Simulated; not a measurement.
# Fe4Se4, r2SCAN: a self-consistent calculation at fixed positions

Program: an electronic-structure code (development build), plane waves with its own PAW datasets. The cell is a known structure type with other elements put in, at an estimated volume. It was generated, and needn't be a real material.

## Input

Lengths are in Å, energies in eV and positions fractional. Keys for the starting density, mixing and convergence are left out.

```yaml
crystal:
  lattice:
    - [3.511182, 0.0, 0.0]
    - [-1.755591, 3.040777, 0.0]
    - [0.0, 0.0, 14.906139]
  atoms:
    - { symbol: Fe, position: [0.3333, 0.6667, 0.9] }
    - { symbol: Fe, position: [0.6666, 0.3333, 0.4] }
    - { symbol: Fe, position: [0.3333, 0.6667, 0.6] }
    - { symbol: Fe, position: [0.6667, 0.3334, 0.1] }
    - { symbol: Se, position: [0.3333, 0.6667, 0.177] }
    - { symbol: Se, position: [0.6666, 0.3333, 0.677] }
    - { symbol: Se, position: [0.3333, 0.6667, 0.323] }
    - { symbol: Se, position: [0.6667, 0.3334, 0.823] }
kpoints:
  mp_grid: { grid: [6, 6, 2], shift: [0.0, 0.0, 0.5] }
magnetization:
  spin_polarized: false
scf:
  occupations: { method: fermi_dirac, width: 0.0132 }
  lower_state_search: "off"
hamiltonian:
  pseudopotentials: { kind: paw }
  xc: r2scan
basis:
  ecutwfc: 500
```

## Result

- Free energy: -39847.5874 eV per cell, -4980.9484 eV per atom (its zero depends on the PAW datasets)
- Energy extrapolated to zero smearing: -39847.5874 eV per cell
- Valence electrons: 128
- k-points at the start of the run: 21
- Spin: not polarised

Electrons near each atom are the smooth valence density's integral over a sphere (radii in Å: Fe 1.40, Se 1.40). The spheres may overlap, only waves up to 11 Å⁻¹ are summed, and the values aren't ionic charges.

| Atom | Electrons |
|---|---|
| Fe 1 | 15.57 |
| Fe 2 | 15.57 |
| Fe 3 | 15.57 |
| Fe 4 | 15.57 |
| Se 5 | 15.48 |
| Se 6 | 15.48 |
| Se 7 | 15.48 |
| Se 8 | 15.48 |

Long-wave Fourier components of the smooth valence density, as its integral over the cell times exp(-iG·r), in electrons:

| h k l | d, Å | Re | Im |
|---|---|---|---|
| 0 0 2 | 7.453 | -17.5 | 0.00 |
| 0 0 4 | 3.727 | -54.2 | 0.00 |
| 1 0 0 | 3.041 | -44.9 | -0.01 |
| 0 1 0 | 3.041 | -44.9 | 0.01 |
| 1 -1 0 | 3.041 | -44.9 | -0.01 |
| 1 0 1 | 2.979 | -10.2 | 0.00 |
| 1 0 -1 | 2.979 | 10.2 | 0.01 |
| 0 1 1 | 2.979 | 10.2 | 0.00 |
| 0 1 -1 | 2.979 | -10.2 | 0.01 |
| 1 -1 1 | 2.979 | 10.2 | 0.00 |
| 1 -1 -1 | 2.979 | -10.2 | 0.00 |
| 1 0 2 | 2.816 | 5.97 | 0.00 |
| 1 0 -2 | 2.816 | 5.97 | 0.00 |
| 0 1 2 | 2.816 | 5.97 | 0.00 |

This state isn't known to be the ground state.
